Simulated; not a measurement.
# Fe2Al4O8, a composed functional: a self-consistent calculation at fixed positions

Program: an electronic-structure code (development build), plane waves with its own PAW datasets. The cell is strained, with displaced atoms. It was generated, and needn't be a real material.

## Input

Lengths are in Å, energies in eV and positions fractional. Keys for the starting density, mixing and convergence are left out.

```yaml
crystal:
  lattice:
    - [-0.017111, 4.129592, 4.008687]
    - [4.14655, -0.116794, 4.10837]
    - [3.969025, 4.051751, 0.060731]
  atoms:
    - { symbol: Fe, position: [0.059592, 0.12955, 0.161952] }
    - { symbol: Fe, position: [0.915937, 0.857327, 0.870602] }
    - { symbol: Al, position: [0.494931, 0.516294, 0.483286] }
    - { symbol: Al, position: [0.004494, 0.466586, 0.510943] }
    - { symbol: Al, position: [0.506345, 0.523657, 0.980349] }
    - { symbol: Al, position: [0.555735, 0.932881, 0.514642] }
    - { symbol: O, position: [0.315169, 0.300962, 0.185785] }
    - { symbol: O, position: [0.312061, 0.732438, 0.705477] }
    - { symbol: O, position: [0.272326, 0.219451, 0.71338] }
    - { symbol: O, position: [0.739329, 0.240691, 0.756622] }
    - { symbol: O, position: [0.747291, 0.337513, 0.199272] }
    - { symbol: O, position: [0.754737, 0.732401, 0.702828] }
    - { symbol: O, position: [0.227102, 0.712592, 0.274234] }
    - { symbol: O, position: [0.743794, 0.703315, 0.277678] }
kpoints:
  mp_grid: { grid: [4, 4, 4], shift: [0.5, 0.5, 0.5] }
magnetization:
  spin_polarized: false
scf:
  occupations: { method: fermi_dirac }
  lower_state_search: "off"
hamiltonian:
  pseudopotentials: { kind: paw }
  xc: { exchange: r2scan, correlation: pbe }
basis:
  ecutwfc: 500
```

## Result

- Free energy: -15688.2949 eV per cell, -1120.5925 eV per atom (its zero depends on the PAW datasets)
- Energy extrapolated to zero smearing: -15688.2513 eV per cell
- Valence electrons: 92
- k-points at the start of the run: 32
- Spin: not polarised

Electrons near each atom are the smooth valence density's integral over a sphere (radii in Å: Fe 1.40, Al 1.40, O 0.95). The spheres may overlap, only waves up to 11 Å⁻¹ are summed, and the values aren't ionic charges.

| Atom | Electrons |
|---|---|
| Fe 1 | 16.60 |
| Fe 2 | 16.11 |
| Al 3 | 3.87 |
| Al 4 | 3.35 |
| Al 5 | 4.28 |
| Al 6 | 4.15 |
| O 7 | 5.85 |
| O 8 | 6.01 |
| O 9 | 5.77 |
| O 10 | 5.81 |
| O 11 | 6.02 |
| O 12 | 6.02 |
| O 13 | 5.86 |
| O 14 | 5.96 |

Long-wave Fourier components of the smooth valence density, as its integral over the cell times exp(-iG·r), in electrons:

| h k l | d, Å | Re | Im |
|---|---|---|---|
| 0 1 0 | 4.863 | 7.69 | 2.07 |
| 1 0 0 | 4.705 | 17.0 | 3.16 |
| 1 1 1 | 4.684 | -9.69 | 0.33 |
| 0 0 1 | 4.589 | 11.8 | -1.26 |
| 1 0 1 | 4.145 | 4.82 | -1.01 |
| 0 1 1 | 4.061 | -4.51 | 0.09 |
| 1 1 0 | 4.026 | 6.94 | -0.11 |
| 1 -1 0 | 2.972 | 21.9 | -2.18 |
| 1 2 1 | 2.917 | -22.0 | -0.61 |
| 0 1 -1 | 2.900 | 20.1 | -9.03 |
| 2 1 1 | 2.876 | -21.0 | -9.58 |
| 1 1 2 | 2.835 | -23.2 | 4.95 |
| 1 0 -1 | 2.804 | 19.1 | 5.34 |
| 1 -1 1 | 2.537 | 14.3 | -2.41 |

This state isn't known to be the ground state.
